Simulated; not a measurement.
# Ni4B4Sm2, r2SCAN: a self-consistent calculation at fixed positions

Program: an electronic-structure code (development build), plane waves with its own PAW datasets. The cell is a known structure type with other elements put in, then strained and with its atoms displaced. It was generated, and needn't be a real material.

## Input

Lengths are in Å, energies in eV and positions fractional. Keys for the starting density, mixing and convergence are left out.

```yaml
crystal:
  lattice:
    - [4.424258, 2.714132, 0.012638]
    - [4.405174, -2.683258, -0.040256]
    - [-0.047144, -2.755094, -5.759094]
  atoms:
    - { symbol: Ni, position: [0.541409, 0.548362, 0.79093] }
    - { symbol: Ni, position: [0.193889, 0.262177, 0.712938] }
    - { symbol: Ni, position: [0.49678, 0.469785, 0.220634] }
    - { symbol: Ni, position: [0.80477, 0.718133, 0.308115] }
    - { symbol: B, position: [0.449606, 0.871966, 0.958843] }
    - { symbol: B, position: [0.668932, 0.500538, 0.516755] }
    - { symbol: B, position: [0.531791, 0.152326, 0.032595] }
    - { symbol: B, position: [0.331746, 0.490825, 0.511943] }
    - { symbol: Sm, position: [0.864517, 0.895519, 0.742057] }
    - { symbol: Sm, position: [0.117743, 0.156513, 0.225235] }
kpoints:
  mp_grid: { grid: [4, 4, 3], shift: [0.5, 0.0, 0.5] }
magnetization:
  spin_polarized: false
scf:
  occupations: { method: fermi_dirac }
  lower_state_search: standard
hamiltonian:
  pseudopotentials: { kind: paw }
  xc: r2scan
basis:
  ecutwfc: 500
```

## Result

- Free energy: -40517.3973 eV per cell, -4051.7397 eV per atom (its zero depends on the PAW datasets)
- Energy extrapolated to zero smearing: -40517.2104 eV per cell
- Valence electrons: 116
- k-points at the start of the run: 24
- Spin: not polarised

Electrons near each atom are the smooth valence density's integral over a sphere (radii in Å: Ni 1.38, B 1.15, Sm 1.40). The spheres may overlap, only waves up to 11 Å⁻¹ are summed, and the values aren't ionic charges.

| Atom | Electrons |
|---|---|
| Ni 1 | 18.01 |
| Ni 2 | 18.20 |
| Ni 3 | 17.95 |
| Ni 4 | 18.02 |
| B 5 | 3.06 |
| B 6 | 3.09 |
| B 7 | 2.85 |
| B 8 | 2.93 |
| Sm 9 | 13.71 |
| Sm 10 | 13.68 |

Long-wave Fourier components of the smooth valence density, as its integral over the cell times exp(-iG·r), in electrons:

| h k l | d, Å | Re | Im |
|---|---|---|---|
| 0 0 1 | 5.732 | -1.23 | 1.09 |
| 1 1 0 | 4.415 | -2.87 | -6.97 |
| 1 0 -1 | 4.312 | -18.5 | -2.75 |
| 0 1 1 | 4.284 | 6.95 | 1.79 |
| 1 0 0 | 4.257 | -10.1 | 4.40 |
| 0 1 0 | 4.240 | -20.5 | -1.39 |
| 1 1 -1 | 3.503 | 13.3 | -3.21 |
| 1 1 1 | 3.492 | 8.54 | -3.35 |
| 1 0 -2 | 2.971 | 18.0 | 0.99 |
| 0 1 2 | 2.959 | -6.26 | -2.01 |
| 1 0 1 | 2.918 | -0.27 | -2.00 |
| 0 1 -1 | 2.916 | -6.26 | -6.47 |
| 0 0 2 | 2.866 | -57.4 | 0.97 |
| 1 -1 -1 | 2.698 | 10.9 | -0.30 |

This state isn't known to be the ground state.
